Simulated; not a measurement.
# Bi10Cd5, PBEsol: a self-consistent calculation at fixed positions

Program: an electronic-structure code (development build), plane waves with its own PAW datasets. The cell is a known structure type with other elements put in, at an estimated volume, with no exact symmetry. It was generated, and needn't be a real material.

## Input

Lengths are in Å, energies in eV and positions fractional. Keys for the starting density, mixing and convergence are left out.

```yaml
crystal:
  lattice:
    - [3.96036416, 0.13721519, -0.02444986]
    - [-1.86135028, 3.36240662, 0.04923248]
    - [-2.13765153, 1.41950553, 31.37760415]
  atoms:
    - { symbol: Bi, position: [0.333699, 0.623961, 0.05965] }
    - { symbol: Bi, position: [0.719158, 0.383792, 0.942939] }
    - { symbol: Cd, position: [0.987038, 0.981604, 0.003049] }
    - { symbol: Bi, position: [0.075273, 0.890399, 0.249491] }
    - { symbol: Bi, position: [0.909753, 0.057441, 0.751344] }
    - { symbol: Bi, position: [0.764936, 0.198694, 0.348356] }
    - { symbol: Bi, position: [0.24168, 0.783613, 0.652507] }
    - { symbol: Cd, position: [0.491379, 0.575248, 0.385341] }
    - { symbol: Cd, position: [0.496755, 0.455727, 0.601422] }
    - { symbol: Bi, position: [0.136083, 0.86982, 0.448292] }
    - { symbol: Bi, position: [0.972874, 0.164649, 0.552268] }
    - { symbol: Bi, position: [0.737798, 0.285143, 0.146731] }
    - { symbol: Bi, position: [0.276975, 0.659395, 0.847047] }
    - { symbol: Cd, position: [0.419267, 0.669768, 0.192764] }
    - { symbol: Cd, position: [0.607956, 0.373479, 0.799355] }
kpoints:
  mp_grid: { grid: [5, 5, 1], shift: [0.5, 0.5, 0.0] }
magnetization:
  spin_polarized: false
scf:
  occupations: { method: cold, width: 0.0269 }
  lower_state_search: "off"
hamiltonian:
  pseudopotentials: { kind: paw }
  xc: pbesol
basis:
  ecutwfc: 420
```

## Result

- Free energy: -163331.6932 eV per cell, -10888.7795 eV per atom (its zero depends on the PAW datasets)
- Energy extrapolated to zero smearing: -163331.6929 eV per cell
- Valence electrons: 250
- k-points at the start of the run: 13
- Spin: not polarised

Electrons near each atom are the smooth valence density's integral over a sphere (radii in Å: Bi 1.40, Cd 1.40). The spheres may overlap, only waves up to 11 Å⁻¹ are summed, and the values aren't ionic charges.

| Atom | Electrons |
|---|---|
| Bi 1 | 12.81 |
| Bi 2 | 12.78 |
| Cd 3 | 18.90 |
| Bi 4 | 12.80 |
| Bi 5 | 12.90 |
| Bi 6 | 13.10 |
| Bi 7 | 12.88 |
| Cd 8 | 19.25 |
| Cd 9 | 19.23 |
| Bi 10 | 12.73 |
| Bi 11 | 12.94 |
| Bi 12 | 12.95 |
| Bi 13 | 12.90 |
| Cd 14 | 19.12 |
| Cd 15 | 19.19 |

Long-wave Fourier components of the smooth valence density, as its integral over the cell times exp(-iG·r), in electrons:

| h k l | d, Å | Re | Im |
|---|---|---|---|
| 0 0 1 | 31.345 | 2.13 | -1.14 |
| 0 0 2 | 15.673 | -5.87 | -2.17 |
| 0 0 3 | 10.448 | 0.97 | -3.37 |
| 0 0 4 | 7.836 | -12.3 | -8.12 |
| 0 0 5 | 6.269 | 81.6 | 10.2 |
| 0 0 6 | 5.224 | 4.30 | -1.88 |
| 0 0 7 | 4.478 | -12.4 | -2.53 |
| 0 0 8 | 3.918 | 1.06 | 0.80 |
| 1 0 0 | 3.529 | -15.6 | -1.23 |
| 1 0 -1 | 3.522 | 11.5 | 6.38 |
| 1 0 1 | 3.492 | 3.40 | 11.1 |
| 0 0 9 | 3.483 | -6.01 | -13.4 |
| 1 0 -2 | 3.471 | 34.8 | -4.89 |
| 0 1 1 | 3.421 | 20.2 | -3.84 |

This state isn't known to be the ground state.
